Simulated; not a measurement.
# Ba2Sn2Ag4Se8, a composed functional: a self-consistent calculation at fixed positions

Program: an electronic-structure code (development build), plane waves with its own PAW datasets. The cell is a slab in vacuum. It was generated, and needn't be a real material.

## Input

Lengths are in Å, energies in eV and positions fractional. Keys for the starting density, mixing and convergence are left out.

```yaml
crystal:
  lattice:
    - [6.558268, 0.0, 0.0]
    - [-2.536552, 6.426837, 0.0]
    - [0.0, 0.0, 27.4552274]
  atoms:
    - { symbol: Ba, position: [0.327747, 0.660594, 0.46928387] }
    - { symbol: Ba, position: [0.708222, 0.288269, 0.66569086] }
    - { symbol: Sn, position: [0.637545, 0.3596, 0.36618907] }
    - { symbol: Sn, position: [0.012336, 0.963961, 0.56822448] }
    - { symbol: Ag, position: [0.321887, 0.670167, 0.30959496] }
    - { symbol: Ag, position: [0.69208, 0.280854, 0.50574147] }
    - { symbol: Ag, position: [0.94719, 0.052139, 0.42988341] }
    - { symbol: Ag, position: [0.339874, 0.657313, 0.62798436] }
    - { symbol: Se, position: [0.014244, 0.369416, 0.37505517] }
    - { symbol: Se, position: [0.381473, 0.983222, 0.57024044] }
    - { symbol: Se, position: [0.848971, 0.758279, 0.49194932] }
    - { symbol: Se, position: [0.244708, 0.358903, 0.69040504] }
    - { symbol: Se, position: [0.42359, 0.194564, 0.44343186] }
    - { symbol: Se, position: [0.789251, 0.800989, 0.64213609] }
    - { symbol: Se, position: [0.632746, 0.737131, 0.36460538] }
    - { symbol: Se, position: [0.025965, 0.341313, 0.55953976] }
kpoints:
  mp_grid: { grid: [3, 3, 1], shift: [0.0, 0.5, 0.0] }
magnetization:
  spin_polarized: false
scf:
  occupations: { method: fermi_dirac }
  lower_state_search: "off"
hamiltonian:
  pseudopotentials: { kind: paw }
  xc: { exchange: rpbe, correlation: lda }
efield:
  axis: 3
  dipole_correction: true
basis:
  ecutwfc: 420
```

## Result

- Free energy: -98951.6912 eV per cell, -6184.4807 eV per atom (its zero depends on the PAW datasets)
- Energy extrapolated to zero smearing: -98951.5429 eV per cell
- Valence electrons: 252
- k-points at the start of the run: 5
- Spin: not polarised

Electrons near each atom are the smooth valence density's integral over a sphere (radii in Å: Ba 1.40, Sn 1.40, Ag 1.40, Se 1.40). The spheres may overlap, only waves up to 11 Å⁻¹ are summed, and the values aren't ionic charges.

| Atom | Electrons |
|---|---|
| Ba 1 | 7.32 |
| Ba 2 | 7.30 |
| Sn 3 | 12.29 |
| Sn 4 | 12.42 |
| Ag 5 | 17.93 |
| Ag 6 | 18.13 |
| Ag 7 | 18.02 |
| Ag 8 | 17.98 |
| Se 9 | 15.11 |
| Se 10 | 15.18 |
| Se 11 | 15.14 |
| Se 12 | 14.93 |
| Se 13 | 15.19 |
| Se 14 | 15.02 |
| Se 15 | 15.06 |
| Se 16 | 15.10 |

Long-wave Fourier components of the smooth valence density, as its integral over the cell times exp(-iG·r), in electrons:

| h k l | d, Å | Re | Im |
|---|---|---|---|
| 0 0 1 | 27.455 | -190 | 0.96 |
| 0 0 2 | 13.728 | 59.5 | -0.03 |
| 0 0 3 | 9.152 | 33.9 | -1.62 |
| 0 0 4 | 6.864 | -40.9 | 1.18 |
| 0 1 0 | 6.427 | -9.90 | -4.03 |
| 0 1 1 | 6.258 | -1.37 | 17.2 |
| 0 1 -1 | 6.258 | -9.54 | 1.47 |
| 1 0 0 | 6.100 | 0.34 | 2.22 |
| 1 0 1 | 5.955 | 4.11 | -3.74 |
| 1 0 -1 | 5.955 | -18.1 | -19.8 |
| 0 1 2 | 5.821 | 44.5 | -31.3 |
| 0 1 -2 | 5.821 | 20.3 | -8.88 |
| 1 0 2 | 5.575 | -1.22 | 17.8 |
| 1 0 -2 | 5.575 | 38.0 | 32.2 |

This state isn't known to be the ground state.
